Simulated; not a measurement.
# LiBr, r2SCAN with spin-orbit coupling: a self-consistent calculation at fixed positions

Program: an electronic-structure code (development build), plane waves with its own PAW datasets. The cell is strained, with displaced atoms. It was generated, and needn't be a real material.

## Input

Lengths are in Å, energies in eV and positions fractional. Keys for the starting density, mixing and convergence are left out.

```yaml
crystal:
  lattice:
    - [0.019395, 2.752208, 2.695444]
    - [2.849711, -0.060202, 2.775041]
    - [2.781342, 2.763436, 0.008167]
  atoms:
    - { symbol: Li, position: [0.007713, 0.984803, 0.009724] }
    - { symbol: Br, position: [0.496313, 0.482486, 0.528919] }
kpoints:
  mp_grid: { grid: [6, 6, 6], shift: [0.0, 0.5, 0.5] }
magnetization:
  noncollinear: true
  spin_orbit: true
scf:
  occupations: { method: fermi_dirac }
hamiltonian:
  pseudopotentials: { kind: paw_fr }
  xc: r2scan
basis:
  ecutwfc: 500
```

## Result

- Free energy: -2998.0156 eV per cell, -1499.0078 eV per atom (its zero depends on the PAW datasets)
- Energy extrapolated to zero smearing: -2998.0156 eV per cell
- Valence electrons: 10
- k-points at the start of the run: 108
- Spin: spinor wavefunctions, with every site's spin moment under 0.01 μB

Electrons near each atom are the smooth valence density's integral over a sphere (radii in Å: Li 1.40, Br 1.40). The spheres may overlap, only waves up to 11 Å⁻¹ are summed, and the values aren't ionic charges.

| Atom | Electrons |
|---|---|
| Li 1 | 2.47 |
| Br 2 | 6.16 |

Long-wave Fourier components of the smooth valence density, as the integral over the cell of the density times exp(-iG·r), in electrons:

| h k l | d, Å | Re | Im |
|---|---|---|---|
| 0 1 0 | 3.284 | -1.51 | -0.20 |
| 1 1 1 | 3.191 | -1.38 | 0.13 |
| 0 0 1 | 3.178 | -1.32 | 0.48 |
| 1 0 0 | 3.159 | -1.34 | -0.17 |
| 0 1 1 | 2.804 | 4.25 | -0.12 |
| 1 0 1 | 2.787 | 4.18 | -0.58 |
| 1 1 0 | 2.729 | 4.05 | 0.39 |
| 1 -1 0 | 1.994 | 2.21 | -0.28 |
| 1 2 1 | 1.987 | 2.20 | 0.17 |
| 0 1 -1 | 1.975 | 2.12 | 0.43 |
| 1 1 2 | 1.960 | 2.12 | -0.26 |
| 1 0 -1 | 1.926 | 2.04 | 0.14 |
| 2 1 1 | 1.926 | 2.04 | -0.11 |
| 0 2 1 | 1.713 | 1.20 | 0.17 |

This state isn't known to be the ground state.
